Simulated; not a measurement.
# TeO2La2, LDA with spin-orbit coupling: a self-consistent calculation at fixed positions

Program: an electronic-structure code (development build), plane waves with its own PAW datasets. The cell is a known structure type with other elements put in, at an estimated volume, with no exact symmetry. It was generated, and needn't be a real material.

## Input

Lengths are in Å, energies in eV and positions fractional. Keys for the starting density, mixing and convergence are left out.

```yaml
crystal:
  lattice:
    - [-0.06702849, 4.20989918, -0.10154598]
    - [4.20320827, -0.06702849, 0.0172482]
    - [2.04069793, 2.23270362, -6.76377126]
  atoms:
    - { symbol: Te, position: [0.982013, 0.973808, 0.001031] }
    - { symbol: O, position: [0.286805, 0.766065, 0.49105] }
    - { symbol: O, position: [0.731689, 0.244769, 0.532469] }
    - { symbol: La, position: [0.352446, 0.376437, 0.298018] }
    - { symbol: La, position: [0.698637, 0.658734, 0.66579] }
kpoints:
  mp_grid: { grid: [5, 5, 3], shift: [0.0, 0.0, 0.0] }
magnetization:
  noncollinear: true
  spin_orbit: true
scf:
  occupations: { method: fermi_dirac }
hamiltonian:
  pseudopotentials: { kind: paw_fr }
  xc: lda
basis:
  ecutwfc: 420
```

## Result

- Free energy: -20112.2511 eV per cell, -4022.4502 eV per atom (its zero depends on the PAW datasets)
- Energy extrapolated to zero smearing: -20112.2511 eV per cell
- Valence electrons: 50
- k-points at the start of the run: 38
- Spin: spinor wavefunctions, with every site's spin moment under 0.01 μB

Electrons near each atom are the smooth valence density's integral over a sphere (radii in Å: Te 1.40, O 0.95, La 1.40). The spheres may overlap, only waves up to 11 Å⁻¹ are summed, and the values aren't ionic charges.

| Atom | Electrons |
|---|---|
| Te 1 | 14.17 |
| O 2 | 5.63 |
| O 3 | 5.65 |
| La 4 | 8.12 |
| La 5 | 8.30 |

Long-wave Fourier components of the smooth valence density, as the integral over the cell of the density times exp(-iG·r), in electrons:

| h k l | d, Å | Re | Im |
|---|---|---|---|
| 0 0 1 | 6.716 | -4.11 | 0.00 |
| 1 0 1 | 4.069 | 4.72 | 1.53 |
| 0 1 0 | 4.018 | 4.83 | 2.79 |
| 0 1 1 | 4.002 | 6.88 | 1.73 |
| 1 0 0 | 3.959 | 4.39 | 2.35 |
| 0 0 2 | 3.358 | 13.4 | -3.05 |
| 1 0 2 | 3.141 | 19.0 | 1.35 |
| 0 1 -1 | 3.075 | 15.6 | -0.20 |
| 0 1 2 | 3.053 | 16.0 | 2.72 |
| 1 -1 0 | 3.020 | 8.31 | -0.67 |
| 1 0 -1 | 2.994 | 19.8 | -0.99 |
| 1 1 1 | 2.926 | 7.68 | 2.72 |
| 1 -1 1 | 2.796 | 15.9 | -1.43 |
| 1 -1 -1 | 2.715 | 12.8 | 0.64 |

This state isn't known to be the ground state.
